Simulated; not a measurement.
# CrS2, r2SCAN: a self-consistent calculation at fixed positions

Program: an electronic-structure code (development build), plane waves with its own PAW datasets. The cell is a crystal's, with a point defect. It was generated, and needn't be a real material.

## Input

Lengths are in Å, energies in eV and positions fractional. Keys for the starting density, mixing and convergence are left out.

```yaml
crystal:
  lattice:
    - [3.450068, -0.034064, -0.017244]
    - [-1.754534, 3.055259, -0.001797]
    - [-0.028777, -0.020078, 5.811708]
  atoms:
    - { symbol: Cr, position: [0.037762, 0.060877, 0.51387] }
    - { symbol: S, position: [0.347918, 0.707303, 0.274818] }
    - { symbol: S, position: [0.673451, 0.325576, 0.738546] }
kpoints:
  mp_grid: { grid: [6, 6, 3], shift: [0.5, 0.5, 0.0] }
magnetization:
  spin_polarized: false
scf:
  occupations: { method: fermi_dirac }
  lower_state_search: "off"
hamiltonian:
  pseudopotentials: { kind: paw }
  xc: r2scan
basis:
  ecutwfc: 500
```

## Result

- Free energy: -5195.0534 eV per cell, -1731.6845 eV per atom (its zero depends on the PAW datasets)
- Energy extrapolated to zero smearing: -5194.9854 eV per cell
- Valence electrons: 26
- k-points at the start of the run: 54
- Spin: not polarised

Electrons near each atom are the smooth valence density's integral over a sphere (radii in Å: Cr 1.40, S 1.32). The spheres may overlap, only waves up to 11 Å⁻¹ are summed, and the values aren't ionic charges.

| Atom | Electrons |
|---|---|
| Cr 1 | 13.39 |
| S 2 | 5.23 |
| S 3 | 5.31 |

Long-wave Fourier components of the smooth valence density, as the integral over the cell of the density times exp(-iG·r), in electrons:

| h k l | d, Å | Re | Im |
|---|---|---|---|
| 0 0 1 | 5.811 | -13.3 | 1.10 |
| 0 1 0 | 3.038 | 6.78 | -3.34 |
| 1 -1 0 | 3.025 | 6.07 | 1.25 |
| 1 0 0 | 2.975 | 6.33 | -2.02 |
| 0 0 2 | 2.906 | 4.26 | -1.19 |
| 0 1 -1 | 2.700 | -12.0 | 2.76 |
| 1 -1 -1 | 2.689 | -11.3 | -2.21 |
| 0 1 1 | 2.684 | -3.63 | 3.35 |
| 1 -1 1 | 2.678 | -4.96 | -0.54 |
| 1 0 -1 | 2.661 | -4.70 | 1.21 |
| 1 0 1 | 2.635 | -11.1 | 3.04 |
| 0 1 -2 | 2.107 | 7.96 | -1.42 |
| 1 -1 -2 | 2.101 | 8.05 | 2.34 |
| 0 1 2 | 2.092 | 5.97 | -3.68 |

This state isn't known to be the ground state. Spin polarisation was switched off, and a magnetic state may lie much lower.
